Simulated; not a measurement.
# Ge4Ca2Be4, r2SCAN: a self-consistent calculation at fixed positions

Program: an electronic-structure code (development build), plane waves with its own PAW datasets. The cell is a known structure type with other elements put in, at an estimated volume, with no exact symmetry. It was generated, and needn't be a real material.

## Input

Lengths are in Å, energies in eV and positions fractional. Keys for the starting density, mixing and convergence are left out.

```yaml
crystal:
  lattice:
    - [4.0225157, 0.01591738, -0.00673322]
    - [0.01591738, 4.01146566, -0.02415387]
    - [-0.01661416, -0.05960256, 9.95247893]
  atoms:
    - { symbol: Ge, position: [0.277408, 0.266701, 0.354531] }
    - { symbol: Ge, position: [0.750266, 0.749438, 0.639319] }
    - { symbol: Ca, position: [0.252901, 0.291446, 0.730258] }
    - { symbol: Ca, position: [0.742302, 0.747261, 0.238711] }
    - { symbol: Be, position: [0.230053, 0.251284, 0.113238] }
    - { symbol: Be, position: [0.757722, 0.756142, 0.884214] }
    - { symbol: Ge, position: [0.76618, 0.205279, 0.009837] }
    - { symbol: Ge, position: [0.273474, 0.727907, 0.00729] }
    - { symbol: Be, position: [0.740186, 0.26234, 0.52203] }
    - { symbol: Be, position: [0.250206, 0.757715, 0.487434] }
kpoints:
  mp_grid: { grid: [5, 5, 2], shift: [0.0, 0.5, 0.0] }
magnetization:
  spin_polarized: false
scf:
  occupations: { method: cold, width: 0.1065 }
  lower_state_search: "off"
hamiltonian:
  pseudopotentials: { kind: paw }
  xc: r2scan
basis:
  ecutwfc: 500
```

## Result

- Free energy: -21230.2737 eV per cell, -2123.0274 eV per atom (its zero depends on the PAW datasets)
- Energy extrapolated to zero smearing: -21230.2730 eV per cell
- Valence electrons: 84
- k-points at the start of the run: 26
- Spin: not polarised

Electrons near each atom are the smooth valence density's integral over a sphere (radii in Å: Ge 1.40, Ca 1.40, Be 1.31). The spheres may overlap, only waves up to 11 Å⁻¹ are summed, and the values aren't ionic charges.

| Atom | Electrons |
|---|---|
| Ge 1 | 13.07 |
| Ge 2 | 13.21 |
| Ca 3 | 8.48 |
| Ca 4 | 8.52 |
| Be 5 | 2.29 |
| Be 6 | 2.06 |
| Ge 7 | 13.20 |
| Ge 8 | 13.16 |
| Be 9 | 1.79 |
| Be 10 | 1.75 |

Long-wave Fourier components of the smooth valence density, as its integral over the cell times exp(-iG·r), in electrons:

| h k l | d, Å | Re | Im |
|---|---|---|---|
| 0 0 1 | 9.952 | 8.62 | -1.70 |
| 0 0 2 | 4.976 | 6.24 | -5.93 |
| 1 0 0 | 4.022 | -2.76 | 0.23 |
| 0 1 0 | 4.011 | -1.59 | 0.62 |
| 0 1 -1 | 3.736 | 7.78 | 2.01 |
| 1 0 -1 | 3.733 | 5.89 | -0.74 |
| 1 0 1 | 3.725 | -4.25 | 2.56 |
| 0 1 1 | 3.705 | -2.81 | 0.40 |
| 0 0 3 | 3.317 | 37.4 | -1.83 |
| 0 1 -2 | 3.141 | -13.8 | 1.48 |
| 1 0 -2 | 3.133 | -17.7 | 2.22 |
| 1 0 2 | 3.123 | 18.4 | -1.08 |
| 0 1 2 | 3.105 | 20.1 | -0.01 |
| 1 1 0 | 2.852 | -10.2 | 5.26 |

This state isn't known to be the ground state.
